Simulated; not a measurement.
# S8Tl4Au2P2, r2SCAN: a self-consistent calculation at fixed positions

Program: an electronic-structure code (development build), plane waves with its own PAW datasets. The cell is strained, with displaced atoms. It was generated, and needn't be a real material.

## Input

Lengths are in Å, energies in eV and positions fractional. Keys for the starting density, mixing and convergence are left out.

```yaml
crystal:
  lattice:
    - [6.46208, 0.05651, 0.068558]
    - [0.058347, 6.94941, 0.051242]
    - [-0.518595, 0.06509, 9.00968]
  atoms:
    - { symbol: S, position: [0.861208, 0.479523, 0.22032] }
    - { symbol: S, position: [0.114716, 0.005733, 0.768683] }
    - { symbol: S, position: [0.094434, 0.524732, 0.741155] }
    - { symbol: S, position: [0.860409, 0.987674, 0.228413] }
    - { symbol: Tl, position: [0.385849, 0.202862, 0.178901] }
    - { symbol: Tl, position: [0.586865, 0.736932, 0.828458] }
    - { symbol: S, position: [0.313929, 0.246255, 0.530258] }
    - { symbol: S, position: [0.664779, 0.744655, 0.481175] }
    - { symbol: Au, position: [3.2e-05, 0.496071, 0.987603] }
    - { symbol: Au, position: [0.996261, 0.999608, 0.982393] }
    - { symbol: P, position: [0.260951, 0.286152, 0.702774] }
    - { symbol: P, position: [0.727646, 0.745736, 0.302243] }
    - { symbol: Tl, position: [0.781314, 0.283118, 0.533983] }
    - { symbol: Tl, position: [0.199376, 0.713236, 0.477742] }
    - { symbol: S, position: [0.60335, 0.225674, 0.846345] }
    - { symbol: S, position: [0.434386, 0.766607, 0.155217] }
kpoints:
  mp_grid: { grid: [3, 3, 2], shift: [0.5, 0.0, 0.5] }
magnetization:
  spin_polarized: false
scf:
  occupations: { method: fermi_dirac, width: 0.0631 }
  lower_state_search: "off"
hamiltonian:
  pseudopotentials: { kind: paw }
  xc: r2scan
basis:
  ecutwfc: 500
```

## Result

- Free energy: -80926.1335 eV per cell, -5057.8833 eV per atom (its zero depends on the PAW datasets)
- Energy extrapolated to zero smearing: -80926.1335 eV per cell
- Valence electrons: 148
- k-points at the start of the run: 9
- Spin: not polarised

Electrons near each atom are the smooth valence density's integral over a sphere (radii in Å: S 1.32, Tl 1.40, Au 1.40, P 1.39). The spheres may overlap, only waves up to 11 Å⁻¹ are summed, and the values aren't ionic charges.

| Atom | Electrons |
|---|---|
| S 1 | 5.42 |
| S 2 | 5.60 |
| S 3 | 5.60 |
| S 4 | 5.52 |
| Tl 5 | 11.13 |
| Tl 6 | 11.12 |
| S 7 | 6.03 |
| S 8 | 5.94 |
| Au 9 | 17.88 |
| Au 10 | 18.03 |
| P 11 | 5.96 |
| P 12 | 6.01 |
| Tl 13 | 11.17 |
| Tl 14 | 11.18 |
| S 15 | 5.09 |
| S 16 | 5.25 |

Long-wave Fourier components of the smooth valence density, as the integral over the cell of the density times exp(-iG·r), in electrons:

| h k l | d, Å | Re | Im |
|---|---|---|---|
| 0 0 1 | 9.014 | 17.9 | 4.42 |
| 0 1 0 | 6.948 | -2.14 | 0.45 |
| 1 0 0 | 6.455 | 22.0 | 1.52 |
| 0 1 1 | 5.543 | 7.62 | -3.59 |
| 0 1 -1 | 5.464 | 6.15 | 3.34 |
| 1 0 -1 | 5.369 | 18.0 | -2.91 |
| 1 0 1 | 5.135 | 21.9 | 5.58 |
| 1 1 0 | 4.772 | -5.49 | -3.12 |
| 1 -1 0 | 4.687 | -1.92 | -0.08 |
| 0 0 2 | 4.507 | 20.1 | 2.36 |
| 1 1 -1 | 4.261 | -15.5 | -7.85 |
| 1 -1 -1 | 4.236 | 18.4 | 0.36 |
| 1 1 1 | 4.175 | -5.29 | 1.49 |
| 1 -1 1 | 4.085 | 3.36 | 1.05 |

This state isn't known to be the ground state.
